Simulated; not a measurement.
# Cu2O4Ag2, r2SCAN: a self-consistent calculation at fixed positions

Program: an electronic-structure code (development build), plane waves with its own PAW datasets. The cell matches entry 3000419 of the Crystallography Open Database, at 1.032 times its volume per atom.

## Input

Lengths are in Å, energies in eV and positions fractional. Keys for the starting density, mixing and convergence are left out.

```yaml
crystal:
  lattice:
    - [3.07149154, 0.0, 0.0]
    - [-1.53574577, 2.65998849, 0.0]
    - [0.0, 0.0, 12.52752144]
  atoms:
    - { symbol: Cu, position: [0.0, 0.0, 0.0], spin: 1.0 }
    - { symbol: Cu, position: [0.0, 0.0, 0.5], spin: -1.0 }
    - { symbol: O, position: [0.33333, 0.66667, 0.08333] }
    - { symbol: O, position: [0.66667, 0.33333, 0.58333] }
    - { symbol: O, position: [0.33333, 0.66667, 0.41667] }
    - { symbol: O, position: [0.66667, 0.33333, 0.91667] }
    - { symbol: Ag, position: [0.33333, 0.66667, 0.25] }
    - { symbol: Ag, position: [0.66667, 0.33333, 0.75] }
kpoints:
  mp_grid: { grid: [7, 7, 2], shift: [0.0, 0.0, 0.0] }
magnetization:
  spin_polarized: true
scf:
  occupations: { method: fermi_dirac }
hamiltonian:
  pseudopotentials: { kind: paw }
  xc: r2scan
basis:
  ecutwfc: 500
```

## Result

- Free energy: -30738.0407 eV per cell, -3842.2551 eV per atom (its zero depends on the PAW datasets)
- Energy extrapolated to zero smearing: -30738.0239 eV per cell
- Valence electrons: 100
- k-points at the start of the run: 16
- Spin: collinear
- Total spin moment of the cell: about 0.0 μB

Electrons near each atom are the smooth valence density's integral over a sphere (radii in Å: Cu 1.40, O 0.95, Ag 1.40). The spheres may overlap, only waves up to 11 Å⁻¹ are summed, and the values aren't ionic charges. The spin moments are the program's own, from other spheres that don't overlap.

| Atom | Electrons | Spin moment, μB |
|---|---|---|
| Cu 1 | 18.74 | 0.94 |
| Cu 2 | 18.74 | -0.94 |
| O 3 | 5.63 | 0.45 |
| O 4 | 5.63 | -0.45 |
| O 5 | 5.63 | -0.45 |
| O 6 | 5.63 | 0.45 |
| Ag 7 | 18.08 | 0.00 |
| Ag 8 | 18.08 | 0.00 |

Long-wave Fourier components of the smooth valence density, as the integral over the cell of the density times exp(-iG·r), in electrons:

| h k l | d, Å | Re | Im |
|---|---|---|---|
| 0 0 2 | 6.264 | 12.3 | 0.00 |
| 0 0 4 | 3.132 | 46.1 | 0.00 |
| 1 0 0 | 2.660 | 7.54 | 0.00 |
| 1 -1 0 | 2.660 | 7.54 | 0.00 |
| 0 1 0 | 2.660 | 7.54 | 0.00 |
| 1 0 1 | 2.602 | -26.4 | 0.00 |
| 1 0 -1 | 2.602 | 26.4 | 0.00 |
| 1 -1 1 | 2.602 | 26.4 | 0.00 |
| 1 -1 -1 | 2.602 | -26.4 | 0.00 |
| 0 1 1 | 2.602 | 26.4 | 0.00 |
| 0 1 -1 | 2.602 | -26.4 | 0.00 |
| 1 0 2 | 2.448 | 32.8 | 0.00 |
| 1 0 -2 | 2.448 | 32.8 | 0.00 |
| 1 -1 2 | 2.448 | 32.8 | 0.00 |

This state isn't known to be the ground state.
